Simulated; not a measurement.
# RuGa2S6Cd2, r2SCAN: a self-consistent calculation at fixed positions

Program: an electronic-structure code (development build), plane waves with its own PAW datasets. The cell is a stack of two films. It was generated, and needn't be a real material.

## Input

Lengths are in Å, energies in eV and positions fractional. Keys for the starting density, mixing and convergence are left out.

```yaml
crystal:
  lattice:
    - [3.922426, -0.121769, -0.005993]
    - [-1.855756, -3.323137, 0.10016]
    - [-0.029139, -0.545498, 18.869655]
  atoms:
    - { symbol: Ru, position: [0.644956, 0.301862, 0.02141] }
    - { symbol: Ga, position: [0.385918, 0.574281, 0.43677] }
    - { symbol: Ga, position: [0.978489, 0.87401, 0.195581] }
    - { symbol: S, position: [0.330535, 0.640255, 0.247665] }
    - { symbol: S, position: [0.009503, 0.899787, 0.388795] }
    - { symbol: S, position: [0.329797, 0.507225, 0.546277] }
    - { symbol: S, position: [0.994504, 0.939718, 0.093849] }
    - { symbol: Cd, position: [0.156712, 0.408093, 0.689504] }
    - { symbol: Cd, position: [0.760403, 0.723031, 0.872617] }
    - { symbol: S, position: [0.855787, 0.746067, 0.727115] }
    - { symbol: S, position: [0.514543, 0.149573, 0.92256] }
kpoints:
  mp_grid: { grid: [5, 5, 1], shift: [0.5, 0.5, 0.0] }
magnetization:
  spin_polarized: false
scf:
  occupations: { method: cold, width: 0.0389 }
  lower_state_search: "off"
hamiltonian:
  pseudopotentials: { kind: paw }
  xc: r2scan
basis:
  ecutwfc: 500
```

## Result

- Free energy: -35442.1262 eV per cell, -3222.0115 eV per atom (its zero depends on the PAW datasets)
- Energy extrapolated to zero smearing: -35442.1254 eV per cell
- Valence electrons: 118
- k-points at the start of the run: 13
- Spin: not polarised

Electrons near each atom are the smooth valence density's integral over a sphere (radii in Å: Ru 1.40, Ga 1.40, S 1.32, Cd 1.40). The spheres may overlap, only waves up to 11 Å⁻¹ are summed, and the values aren't ionic charges.

| Atom | Electrons |
|---|---|
| Ru 1 | 15.21 |
| Ga 2 | 12.20 |
| Ga 3 | 12.57 |
| S 4 | 5.33 |
| S 5 | 5.31 |
| S 6 | 5.32 |
| S 7 | 5.61 |
| Cd 8 | 18.96 |
| Cd 9 | 19.02 |
| S 10 | 5.58 |
| S 11 | 6.18 |

Long-wave Fourier components of the smooth valence density, as its integral over the cell times exp(-iG·r), in electrons:

| h k l | d, Å | Re | Im |
|---|---|---|---|
| 0 0 1 | 18.846 | 13.7 | 10.7 |
| 0 0 2 | 9.423 | -0.65 | 2.98 |
| 0 0 3 | 6.282 | 2.41 | -5.57 |
| 0 0 4 | 4.712 | -1.67 | 31.3 |
| 0 0 5 | 3.769 | -7.05 | -25.4 |
| 1 0 0 | 3.483 | 6.90 | 3.00 |
| 1 0 1 | 3.440 | -4.73 | 32.6 |
| 1 0 -1 | 3.410 | 3.50 | 31.2 |
| 0 1 0 | 3.375 | -17.5 | 13.7 |
| 0 1 1 | 3.356 | 20.6 | -18.9 |
| 1 -1 0 | 3.300 | 24.8 | 3.60 |
| 1 0 2 | 3.294 | -41.5 | -6.62 |
| 0 1 -1 | 3.289 | 8.36 | 14.7 |
| 1 -1 -1 | 3.269 | 11.0 | -31.6 |

This state isn't known to be the ground state.
